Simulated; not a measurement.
# Lu2Hg6, r2SCAN0: a self-consistent calculation at fixed positions

Program: an electronic-structure code (development build), plane waves with its own PAW datasets. The cell is a crystal's, with a point defect. It was generated, and needn't be a real material.

## Input

Lengths are in Å, energies in eV and positions fractional. Keys for the starting density, mixing and convergence are left out.

```yaml
crystal:
  lattice:
    - [4.373732, -0.086178, -4.687243]
    - [-0.024993, 4.524668, 0.061185]
    - [4.339709, 0.036192, 4.653221]
  atoms:
    - { symbol: Lu, position: [0.218392, 0.511363, 0.730716] }
    - { symbol: Hg, position: [0.754732, 0.510328, 0.238188] }
    - { symbol: Hg, position: [0.010583, 0.012832, 0.516493] }
    - { symbol: Hg, position: [0.49415, 0.002978, 0.005685] }
    - { symbol: Hg, position: [0.254614, 0.511078, 0.227578] }
    - { symbol: Hg, position: [0.737486, 0.503195, 0.752798] }
    - { symbol: Hg, position: [0.004511, 0.000597, 0.012266] }
    - { symbol: Lu, position: [0.506801, 0.019438, 0.505607] }
kpoints:
  mp_grid: { grid: [2, 3, 2], shift: [0, 0, 0] }
magnetization:
  spin_polarized: false
scf:
  occupations: { method: fermi_dirac }
hamiltonian:
  pseudopotentials: { kind: paw }
  xc: r2scan0
basis:
  ecutwfc: 500
```

## Result

The hybrid ran on the mesh above. Its free energy and density were then corrected to a 3×4×3 mesh, by adding the change that an r2SCAN run showed between the two meshes.

- Free energy: -112430.2282 eV per cell, -14053.7785 eV per atom (its zero depends on the PAW datasets)
- Valence electrons: 170
- k-points at the start of the run: 8
- Spin: not polarised

Electrons near each atom are the smooth valence density's integral over a sphere (radii in Å: Lu 1.40, Hg 1.40). The spheres may overlap, only waves up to 11 Å⁻¹ are summed, and the values aren't ionic charges.

| Atom | Electrons |
|---|---|
| Lu 1 | 22.79 |
| Hg 2 | 18.59 |
| Hg 3 | 18.70 |
| Hg 4 | 18.65 |
| Hg 5 | 18.67 |
| Hg 6 | 18.68 |
| Hg 7 | 18.60 |
| Lu 8 | 22.75 |

Long-wave Fourier components of the smooth valence density, as the integral over the cell of the density times exp(-iG·r), in electrons:

| h k l | d, Å | Re | Im |
|---|---|---|---|
| 1 0 0 | 6.394 | -1.63 | -5.69 |
| 0 0 1 | 6.347 | -3.21 | 5.36 |
| 1 0 -1 | 4.669 | -0.13 | -2.22 |
| 0 1 0 | 4.523 | -0.12 | -0.23 |
| 1 0 1 | 4.356 | 8.25 | 3.79 |
| 1 -1 0 | 3.739 | -8.16 | 1.39 |
| 0 1 1 | 3.701 | -4.79 | -0.77 |
| 0 1 -1 | 3.666 | -5.75 | 7.17 |
| 1 1 0 | 3.648 | -5.87 | 4.61 |
| 1 -1 -1 | 3.293 | 8.91 | 1.91 |
| 1 1 -1 | 3.206 | 9.02 | -1.79 |
| 2 0 0 | 3.197 | 1.33 | -10.5 |
| 0 0 2 | 3.174 | 0.65 | -16.2 |
| 1 -1 1 | 3.155 | 1.12 | -4.34 |

This state isn't known to be the ground state.
